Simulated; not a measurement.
# Lu2, a composed functional: a self-consistent calculation at fixed positions

Program: an electronic-structure code (development build), plane waves with its own PAW datasets. The cell is a known structure type with other elements put in, at an estimated volume. It was generated, and needn't be a real material.

## Input

Lengths are in Å, energies in eV and positions fractional. Keys for the starting density, mixing and convergence are left out.

```yaml
crystal:
  lattice:
    - [1.788087, 3.097053, 0.0]
    - [-1.788087, 3.097053, 0.0]
    - [0.0, 0.0, 5.615327]
  atoms:
    - { symbol: Lu, position: [0.33333, 0.33334, 0.25] }
    - { symbol: Lu, position: [0.66666, 0.66667, 0.75] }
kpoints:
  mp_grid: { grid: [6, 6, 3], shift: [0.0, 0.0, 0.5] }
magnetization:
  spin_polarized: false
scf:
  occupations: { method: fermi_dirac }
  lower_state_search: "off"
hamiltonian:
  pseudopotentials: { kind: paw }
  xc: { exchange: r2scan, correlation: pbe }
basis:
  ecutwfc: 500
```

## Result

- Free energy: -29482.8443 eV per cell, -14741.4222 eV per atom (its zero depends on the PAW datasets)
- Energy extrapolated to zero smearing: -29482.7983 eV per cell
- Valence electrons: 50
- k-points at the start of the run: 14
- Spin: not polarised

Electrons near each atom are the smooth valence density's integral over a sphere (radii in Å: Lu 1.40). The spheres may overlap, only waves up to 11 Å⁻¹ are summed, and the values aren't ionic charges.

| Atom | Electrons |
|---|---|
| Lu 1 | 22.76 |
| Lu 2 | 22.76 |

Long-wave Fourier components of the smooth valence density, as its integral over the cell times exp(-iG·r), in electrons:

| h k l | d, Å | Re | Im |
|---|---|---|---|
| 0 1 0 | 3.097 | -17.4 | 0.00 |
| 1 0 0 | 3.097 | -17.4 | 0.00 |
| 1 1 0 | 3.097 | -17.4 | 0.00 |
| 0 0 2 | 2.808 | -32.8 | 0.00 |
| 0 1 1 | 2.712 | -27.8 | 0.00 |
| 0 1 -1 | 2.712 | 27.8 | 0.00 |
| 1 0 1 | 2.712 | -27.8 | 0.00 |
| 1 0 -1 | 2.712 | 27.8 | 0.00 |
| 1 1 1 | 2.712 | 27.8 | 0.00 |
| 1 1 -1 | 2.712 | -27.8 | 0.00 |
| 0 1 2 | 2.080 | 13.2 | 0.00 |
| 0 1 -2 | 2.080 | 13.2 | 0.00 |
| 1 0 2 | 2.080 | 13.2 | 0.00 |
| 1 0 -2 | 2.080 | 13.2 | 0.00 |

This state isn't known to be the ground state.
